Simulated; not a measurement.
# Br3NLi6, PBE with spin-orbit coupling: a self-consistent calculation at fixed positions

Program: an electronic-structure code (development build), plane waves with its own PAW datasets. The cell matches entry 4004099 of the Crystallography Open Database, at 0.973 times its volume per atom.

## Input

Lengths are in Å, energies in eV and positions fractional. Keys for the starting density, mixing and convergence are left out.

```yaml
crystal:
  lattice:
    - [0.0, 4.422184, 4.422184]
    - [4.422184, 0.0, 4.422184]
    - [4.422184, 4.422184, 0.0]
  atoms:
    - { symbol: Br, position: [0.0, 0.0, 0.0] }
    - { symbol: Br, position: [0.75, 0.75, 0.75] }
    - { symbol: Br, position: [0.25, 0.25, 0.25] }
    - { symbol: "N", position: [0.5, 0.5, 0.5] }
    - { symbol: Li, position: [0.3176, 0.6824, 0.3176] }
    - { symbol: Li, position: [0.3176, 0.6824, 0.6824] }
    - { symbol: Li, position: [0.6824, 0.3176, 0.6824] }
    - { symbol: Li, position: [0.6824, 0.3176, 0.3176] }
    - { symbol: Li, position: [0.3176, 0.3176, 0.6824] }
    - { symbol: Li, position: [0.6824, 0.6824, 0.3176] }
kpoints:
  mp_grid: { grid: [4, 4, 4], shift: [0.0, 0.0, 0.0] }
magnetization:
  noncollinear: true
  spin_orbit: true
scf:
  occupations: { method: fermi_dirac, width: 0.0669 }
hamiltonian:
  pseudopotentials: { kind: paw_fr }
  xc: pbe
basis:
  ecutwfc: 420
```

## Result

- Free energy: -9970.2235 eV per cell, -997.0224 eV per atom (its zero depends on the PAW datasets)
- Energy extrapolated to zero smearing: -9970.2235 eV per cell
- Valence electrons: 44
- k-points at the start of the run: 8
- Spin: spinor wavefunctions, with every site's spin moment under 0.01 μB

Electrons near each atom are the smooth valence density's integral over a sphere (radii in Å: Br 1.40, N 1.02, Li 1.40). The spheres may overlap, only waves up to 11 Å⁻¹ are summed, and the values aren't ionic charges.

| Atom | Electrons |
|---|---|
| Br 1 | 6.11 |
| Br 2 | 6.07 |
| Br 3 | 6.07 |
| N 4 | 5.33 |
| Li 5 | 3.84 |
| Li 6 | 3.84 |
| Li 7 | 3.84 |
| Li 8 | 3.84 |
| Li 9 | 3.84 |
| Li 10 | 3.84 |

Long-wave Fourier components of the smooth valence density, as its integral over the cell times exp(-iG·r), in electrons:

| h k l | d, Å | Re | Im |
|---|---|---|---|
| 0 0 1 | 5.106 | -5.46 | 0.00 |
| 0 1 0 | 5.106 | -5.46 | 0.00 |
| 1 0 0 | 5.106 | -5.46 | 0.00 |
| 1 1 1 | 5.106 | -5.46 | 0.00 |
| 0 1 1 | 4.422 | 5.95 | 0.00 |
| 1 0 1 | 4.422 | 5.95 | 0.00 |
| 1 1 0 | 4.422 | 5.95 | 0.00 |
| 0 1 -1 | 3.127 | 12.2 | 0.00 |
| 1 0 -1 | 3.127 | 12.2 | 0.00 |
| 1 1 2 | 3.127 | 12.2 | 0.00 |
| 1 2 1 | 3.127 | 12.2 | 0.00 |
| 1 -1 0 | 3.127 | 12.2 | 0.00 |
| 2 1 1 | 3.127 | 12.2 | 0.00 |
| 0 1 2 | 2.667 | -0.74 | 0.00 |

This state isn't known to be the ground state.
